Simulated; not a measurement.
# NaErO2, PBE: a self-consistent calculation at fixed positions

Program: an electronic-structure code (development build), plane waves with its own PAW datasets. The cell is disordered. It was generated, and needn't be a real material.

## Input

Lengths are in Å, energies in eV and positions fractional. Keys for the starting density, mixing and convergence are left out.

```yaml
crystal:
  lattice:
    - [3.107609, -0.057334, -0.033756]
    - [-0.593237, 4.285792, 0.206846]
    - [0.402089, 0.104307, 4.32046]
  atoms:
    - { symbol: Na, position: [0.636156, 0.633827, 0.01073] }
    - { symbol: Er, position: [0.585422, 0.155001, 0.553578] }
    - { symbol: O, position: [0.111934, 0.707851, 0.364981] }
    - { symbol: O, position: [0.047408, 0.26566, 0.089127] }
kpoints:
  mp_grid: { grid: [6, 4, 4], shift: [0.5, 0.0, 0.5] }
magnetization:
  spin_polarized: false
scf:
  occupations: { method: fermi_dirac }
  lower_state_search: "off"
hamiltonian:
  pseudopotentials: { kind: paw }
  xc: pbe
basis:
  ecutwfc: 420
```

## Result

- Free energy: -14708.0965 eV per cell, -3677.0241 eV per atom (its zero depends on the PAW datasets)
- Energy extrapolated to zero smearing: -14707.7999 eV per cell
- Valence electrons: 43
- k-points at the start of the run: 48
- Spin: not polarised

Electrons near each atom are the smooth valence density's integral over a sphere (radii in Å: Na 1.40, Er 1.40, O 0.95). The spheres may overlap, only waves up to 11 Å⁻¹ are summed, and the values aren't ionic charges.

| Atom | Electrons |
|---|---|
| Na 1 | 8.67 |
| Er 2 | 19.90 |
| O 3 | 5.50 |
| O 4 | 5.53 |

Long-wave Fourier components of the smooth valence density, as its integral over the cell times exp(-iG·r), in electrons:

| h k l | d, Å | Re | Im |
|---|---|---|---|
| 0 0 1 | 4.315 | -7.91 | -1.70 |
| 0 1 0 | 4.268 | 2.81 | -8.90 |
| 0 1 1 | 3.150 | -6.67 | 14.0 |
| 1 0 0 | 3.058 | -9.14 | 8.28 |
| 0 1 -1 | 2.930 | -16.8 | 5.40 |
| 1 -1 0 | 2.700 | -8.53 | -4.14 |
| 1 0 1 | 2.610 | 3.38 | -8.72 |
| 1 0 -1 | 2.393 | 11.3 | 6.44 |
| 1 -1 1 | 2.326 | 20.8 | 6.85 |
| 1 1 0 | 2.315 | -1.30 | 6.04 |
| 1 -1 -1 | 2.253 | 16.2 | 10.9 |
| 0 0 2 | 2.157 | 15.4 | -7.53 |
| 1 1 1 | 2.139 | -5.53 | -21.0 |
| 0 2 0 | 2.134 | -10.7 | -16.9 |

This state isn't known to be the ground state.
